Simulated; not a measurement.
# N2Ag2O6, r2SCAN: a self-consistent calculation at fixed positions

Program: an electronic-structure code (development build), plane waves with its own PAW datasets. The cell is disordered. It was generated, and needn't be a real material.

## Input

Lengths are in Å, energies in eV and positions fractional. Keys for the starting density, mixing and convergence are left out.

```yaml
crystal:
  lattice:
    - [5.830669, -0.055685, 0.022058]
    - [-0.127985, 4.827432, -0.851958]
    - [0.47138, -1.192294, 4.974423]
  atoms:
    - { symbol: "N", position: [0.33587, 0.864157, 0.205079] }
    - { symbol: "N", position: [0.76247, 0.762121, 0.724718] }
    - { symbol: Ag, position: [0.487227, 0.312286, 0.063524] }
    - { symbol: Ag, position: [0.806019, 0.167208, 0.472792] }
    - { symbol: O, position: [0.441487, 0.777267, 0.586461] }
    - { symbol: O, position: [0.304881, 0.239438, 0.58761] }
    - { symbol: O, position: [0.02663, 0.806685, 0.986583] }
    - { symbol: O, position: [0.893567, 0.592477, 0.284946] }
    - { symbol: O, position: [0.060092, 0.288504, 0.919334] }
    - { symbol: O, position: [0.098732, 0.860966, 0.61068] }
kpoints:
  mp_grid: { grid: [3, 4, 4], shift: [0.5, 0.5, 0.0] }
magnetization:
  spin_polarized: false
scf:
  occupations: { method: methfessel_paxton, width: 0.0384 }
  lower_state_search: "off"
hamiltonian:
  pseudopotentials: { kind: paw }
  xc: r2scan
basis:
  ecutwfc: 500
```

## Result

- Free energy: -19351.0031 eV per cell, -1935.1003 eV per atom (its zero depends on the PAW datasets)
- Energy extrapolated to zero smearing: -19351.0027 eV per cell
- Valence electrons: 84
- k-points at the start of the run: 24
- Spin: not polarised

Electrons near each atom are the smooth valence density's integral over a sphere (radii in Å: N 1.02, Ag 1.40, O 0.95). The spheres may overlap, only waves up to 11 Å⁻¹ are summed, and the values aren't ionic charges.

| Atom | Electrons |
|---|---|
| N 1 | 4.06 |
| N 2 | 4.11 |
| Ag 3 | 17.64 |
| Ag 4 | 17.66 |
| O 5 | 5.20 |
| O 6 | 5.19 |
| O 7 | 5.16 |
| O 8 | 5.22 |
| O 9 | 5.17 |
| O 10 | 5.14 |

Long-wave Fourier components of the smooth valence density, as its integral over the cell times exp(-iG·r), in electrons:

| h k l | d, Å | Re | Im |
|---|---|---|---|
| 1 0 0 | 5.803 | -0.54 | 5.09 |
| 0 0 1 | 4.691 | -4.82 | -2.05 |
| 0 1 0 | 4.496 | 5.40 | -14.2 |
| 0 1 -1 | 4.181 | -7.47 | -7.93 |
| 1 0 1 | 3.821 | -4.45 | -6.42 |
| 1 1 0 | 3.559 | 11.4 | 10.5 |
| 1 -1 0 | 3.549 | -0.35 | -9.15 |
| 1 -1 1 | 3.526 | 5.01 | -11.1 |
| 1 0 -1 | 3.496 | -12.2 | -15.6 |
| 1 1 -1 | 3.273 | -11.6 | 15.0 |
| 2 0 0 | 2.901 | 7.50 | 14.5 |
| 0 1 1 | 2.746 | -15.7 | 1.93 |
| 2 0 1 | 2.574 | 31.9 | -13.4 |
| 1 1 1 | 2.537 | -3.28 | 6.25 |

This state isn't known to be the ground state.
